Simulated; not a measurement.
# Sr4Sn2S8, a composed functional: a self-consistent calculation at fixed positions

Program: an electronic-structure code (development build), plane waves with its own PAW datasets. The cell is strained, with displaced atoms. It was generated, and needn't be a real material.

## Input

Lengths are in Å, energies in eV and positions fractional. Keys for the starting density, mixing and convergence are left out.

```yaml
crystal:
  lattice:
    - [-9.7893, 0.00183, -0.02244]
    - [0.009091, -5.079257, 3.76671]
    - [0.0072, 5.063359, 3.744078]
  atoms:
    - { symbol: Sr, position: [0.001817, 0.198923, 0.208268] }
    - { symbol: Sr, position: [0.500955, 0.209454, 0.211625] }
    - { symbol: Sr, position: [0.750031, 0.483598, 0.851491] }
    - { symbol: Sr, position: [0.246963, 0.85534, 0.480686] }
    - { symbol: Sn, position: [0.747818, 0.89498, 0.455696] }
    - { symbol: Sn, position: [0.244743, 0.451173, 0.900544] }
    - { symbol: S, position: [0.948347, 0.09389, 0.641856] }
    - { symbol: S, position: [0.054541, 0.644992, 0.107019] }
    - { symbol: S, position: [0.553908, 0.09056, 0.650282] }
    - { symbol: S, position: [0.441999, 0.649783, 0.099532] }
    - { symbol: S, position: [0.74085, 0.507574, 0.390102] }
    - { symbol: S, position: [0.245557, 0.381567, 0.515467] }
    - { symbol: S, position: [0.754614, 0.951773, 0.092207] }
    - { symbol: S, position: [0.256583, 0.090196, 0.952116] }
kpoints:
  mp_grid: { grid: [2, 3, 3], shift: [0.5, 0.0, 0.0] }
magnetization:
  spin_polarized: false
scf:
  occupations: { method: methfessel_paxton, width: 0.151 }
  lower_state_search: "off"
hamiltonian:
  pseudopotentials: { kind: paw }
  xc: { exchange: r2scan, correlation: pbesol }
basis:
  ecutwfc: 500
```

## Result

- Free energy: -33635.5685 eV per cell, -2402.5406 eV per atom (its zero depends on the PAW datasets)
- Energy extrapolated to zero smearing: -33635.5685 eV per cell
- Valence electrons: 116
- k-points at the start of the run: 9
- Spin: not polarised

Electrons near each atom are the smooth valence density's integral over a sphere (radii in Å: Sr 1.40, Sn 1.40, S 1.32). The spheres may overlap, only waves up to 11 Å⁻¹ are summed, and the values aren't ionic charges.

| Atom | Electrons |
|---|---|
| Sr 1 | 8.01 |
| Sr 2 | 8.01 |
| Sr 3 | 7.97 |
| Sr 4 | 7.98 |
| Sn 5 | 12.35 |
| Sn 6 | 12.38 |
| S 7 | 5.37 |
| S 8 | 5.39 |
| S 9 | 5.37 |
| S 10 | 5.36 |
| S 11 | 5.44 |
| S 12 | 5.45 |
| S 13 | 5.46 |
| S 14 | 5.47 |

Long-wave Fourier components of the smooth valence density, as its integral over the cell times exp(-iG·r), in electrons:

| h k l | d, Å | Re | Im |
|---|---|---|---|
| 1 0 0 | 9.789 | 0.24 | -0.29 |
| 0 1 0 | 6.048 | 2.29 | -7.79 |
| 0 0 1 | 6.023 | 1.09 | -8.23 |
| 1 -1 0 | 5.154 | 6.90 | 11.7 |
| 1 0 -1 | 5.138 | -5.70 | -12.3 |
| 1 1 0 | 5.137 | -6.76 | 11.6 |
| 1 0 1 | 5.122 | 6.01 | -12.3 |
| 0 1 -1 | 5.071 | -21.5 | -0.09 |
| 2 0 0 | 4.895 | -25.6 | -1.61 |
| 1 -1 1 | 4.504 | 0.64 | 0.04 |
| 1 1 -1 | 4.502 | -1.98 | 1.74 |
| 2 -1 0 | 3.812 | 8.53 | 14.8 |
| 2 0 -1 | 3.805 | 7.51 | 15.1 |
| 2 1 0 | 3.798 | 8.08 | -12.5 |

This state isn't known to be the ground state.
